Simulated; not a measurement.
# P8Sr6, PBE: a self-consistent calculation at fixed positions

Program: an electronic-structure code (development build), plane waves with its own PAW datasets. The cell is a known structure type with other elements put in, then strained and with its atoms displaced. It was generated, and needn't be a real material.

## Input

Lengths are in Å, energies in eV and positions fractional. Keys for the starting density, mixing and convergence are left out.

```yaml
crystal:
  lattice:
    - [-7.225272, 0.031133, 2.957314]
    - [-0.039639, -0.070214, 5.816094]
    - [-0.099673, 8.919711, 2.802844]
  atoms:
    - { symbol: P, position: [0.837471, 0.832342, 0.993721] }
    - { symbol: P, position: [0.184519, 0.651816, 0.014544] }
    - { symbol: P, position: [0.66345, 0.915013, 0.498425] }
    - { symbol: P, position: [0.330918, 0.087567, 0.511191] }
    - { symbol: P, position: [0.326703, 0.412757, 0.822535] }
    - { symbol: P, position: [0.674065, 0.584494, 0.160105] }
    - { symbol: P, position: [0.166077, 0.968737, 0.351765] }
    - { symbol: P, position: [0.83438, 0.489143, 0.665912] }
    - { symbol: Sr, position: [0.99136, 0.262104, 0.996293] }
    - { symbol: Sr, position: [0.486252, 0.528235, 0.502834] }
    - { symbol: Sr, position: [0.508257, 0.144588, 0.172132] }
    - { symbol: Sr, position: [0.49986, 0.800898, 0.843972] }
    - { symbol: Sr, position: [0.998932, 0.879296, 0.662565] }
    - { symbol: Sr, position: [0.995187, 0.555718, 0.33511] }
kpoints:
  mp_grid: { grid: [3, 4, 2], shift: [0.5, 0.5, 0.0] }
magnetization:
  spin_polarized: false
scf:
  occupations: { method: fermi_dirac }
  lower_state_search: "off"
hamiltonian:
  pseudopotentials: { kind: paw }
  xc: pbe
basis:
  ecutwfc: 420
```

## Result

- Free energy: -27323.4587 eV per cell, -1951.6756 eV per atom (its zero depends on the PAW datasets)
- Energy extrapolated to zero smearing: -27323.4537 eV per cell
- Valence electrons: 100
- k-points at the start of the run: 12
- Spin: not polarised

Electrons near each atom are the smooth valence density's integral over a sphere (radii in Å: P 1.39, Sr 1.40). The spheres may overlap, only waves up to 11 Å⁻¹ are summed, and the values aren't ionic charges.

| Atom | Electrons |
|---|---|
| P 1 | 4.43 |
| P 2 | 4.38 |
| P 3 | 4.45 |
| P 4 | 4.42 |
| P 5 | 4.38 |
| P 6 | 4.45 |
| P 7 | 4.40 |
| P 8 | 4.39 |
| Sr 9 | 8.05 |
| Sr 10 | 8.08 |
| Sr 11 | 8.04 |
| Sr 12 | 8.05 |
| Sr 13 | 8.07 |
| Sr 14 | 8.05 |

Long-wave Fourier components of the smooth valence density, as its integral over the cell times exp(-iG·r), in electrons:

| h k l | d, Å | Re | Im |
|---|---|---|---|
| 0 0 1 | 8.952 | -0.65 | 0.42 |
| 1 0 0 | 7.204 | 0.06 | 0.13 |
| 1 0 1 | 5.663 | 3.59 | 1.80 |
| 1 0 -1 | 5.563 | 2.08 | 1.38 |
| 1 1 0 | 5.208 | -6.90 | -1.54 |
| 0 1 0 | 5.182 | -3.12 | 9.20 |
| 1 1 1 | 5.164 | -1.04 | 6.27 |
| 0 1 1 | 5.100 | -7.46 | -3.00 |
| 0 0 2 | 4.476 | 7.56 | -0.18 |
| 0 1 -1 | 4.049 | 8.58 | -7.07 |
| 1 1 -1 | 4.043 | -6.95 | -9.78 |
| 1 1 2 | 3.981 | 11.7 | -9.11 |
| 0 1 2 | 3.934 | -6.00 | -6.98 |
| 1 0 2 | 3.833 | 7.63 | -0.52 |

This state isn't known to be the ground state.
